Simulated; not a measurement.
# Zr9In3, a composed functional: a self-consistent calculation at fixed positions

Program: an electronic-structure code (development build), plane waves with its own PAW datasets. The cell is a slab in vacuum. It was generated, and needn't be a real material.

## Input

Lengths are in Å, energies in eV and positions fractional. Keys for the starting density, mixing and convergence are left out.

```yaml
crystal:
  lattice:
    - [4.444111, 0.0, 0.0]
    - [-0.015328, -4.506673, 0.0]
    - [0.0, 0.0, 22.145609]
  atoms:
    - { symbol: Zr, position: [0.54943, 0.025485, 0.146078] }
    - { symbol: Zr, position: [0.537884, 0.006403, 0.35694] }
    - { symbol: Zr, position: [0.487743, 0.073597, 0.549003] }
    - { symbol: Zr, position: [0.958982, 0.532335, 0.149628] }
    - { symbol: Zr, position: [0.045713, 0.495778, 0.355739] }
    - { symbol: Zr, position: [0.020416, 0.516918, 0.550971] }
    - { symbol: Zr, position: [0.495482, 0.506621, 0.039828] }
    - { symbol: Zr, position: [0.535431, 0.473094, 0.25634] }
    - { symbol: Zr, position: [0.499064, 0.529309, 0.446132] }
    - { symbol: In, position: [0.015979, 0.94766, 0.052402] }
    - { symbol: In, position: [0.008718, 0.975767, 0.253767] }
    - { symbol: In, position: [0.027242, 0.033634, 0.447926] }
kpoints:
  mp_grid: { grid: [4, 4, 1], shift: [0.0, 0.5, 0.0] }
magnetization:
  spin_polarized: false
scf:
  occupations: { method: gaussian, width: 0.174 }
  lower_state_search: "off"
hamiltonian:
  pseudopotentials: { kind: paw }
  xc: { exchange: r2scan, correlation: pbe }
basis:
  ecutwfc: 500
```

## Result

- Free energy: -54581.8552 eV per cell, -4548.4879 eV per atom (its zero depends on the PAW datasets)
- Energy extrapolated to zero smearing: -54581.7383 eV per cell
- Valence electrons: 147
- k-points at the start of the run: 8
- Spin: not polarised

Electrons near each atom are the smooth valence density's integral over a sphere (radii in Å: Zr 1.40, In 1.40). The spheres may overlap, only waves up to 11 Å⁻¹ are summed, and the values aren't ionic charges.

| Atom | Electrons |
|---|---|
| Zr 1 | 10.02 |
| Zr 2 | 10.12 |
| Zr 3 | 9.94 |
| Zr 4 | 10.06 |
| Zr 5 | 10.14 |
| Zr 6 | 9.92 |
| Zr 7 | 9.80 |
| Zr 8 | 10.00 |
| Zr 9 | 10.14 |
| In 10 | 11.61 |
| In 11 | 11.63 |
| In 12 | 11.72 |

Long-wave Fourier components of the smooth valence density, as its integral over the cell times exp(-iG·r), in electrons:

| h k l | d, Å | Re | Im |
|---|---|---|---|
| 0 0 1 | 22.146 | -23.5 | -70.0 |
| 0 0 2 | 11.073 | 21.3 | -9.83 |
| 0 0 3 | 7.382 | -8.93 | -12.8 |
| 0 0 4 | 5.536 | 5.87 | -17.6 |
| 0 1 0 | 4.507 | 3.24 | 0.03 |
| 1 0 0 | 4.444 | 4.60 | 0.97 |
| 0 0 5 | 4.429 | 2.44 | -4.07 |
| 0 1 1 | 4.416 | 2.42 | 4.33 |
| 0 1 -1 | 4.416 | -1.15 | 10.2 |
| 1 0 1 | 4.357 | 4.76 | 2.01 |
| 1 0 -1 | 4.357 | -4.03 | 8.24 |
| 0 1 2 | 4.174 | 1.66 | -0.68 |
| 0 1 -2 | 4.174 | -1.74 | 0.55 |
| 1 0 2 | 4.124 | 3.55 | -7.75 |

This state isn't known to be the ground state.
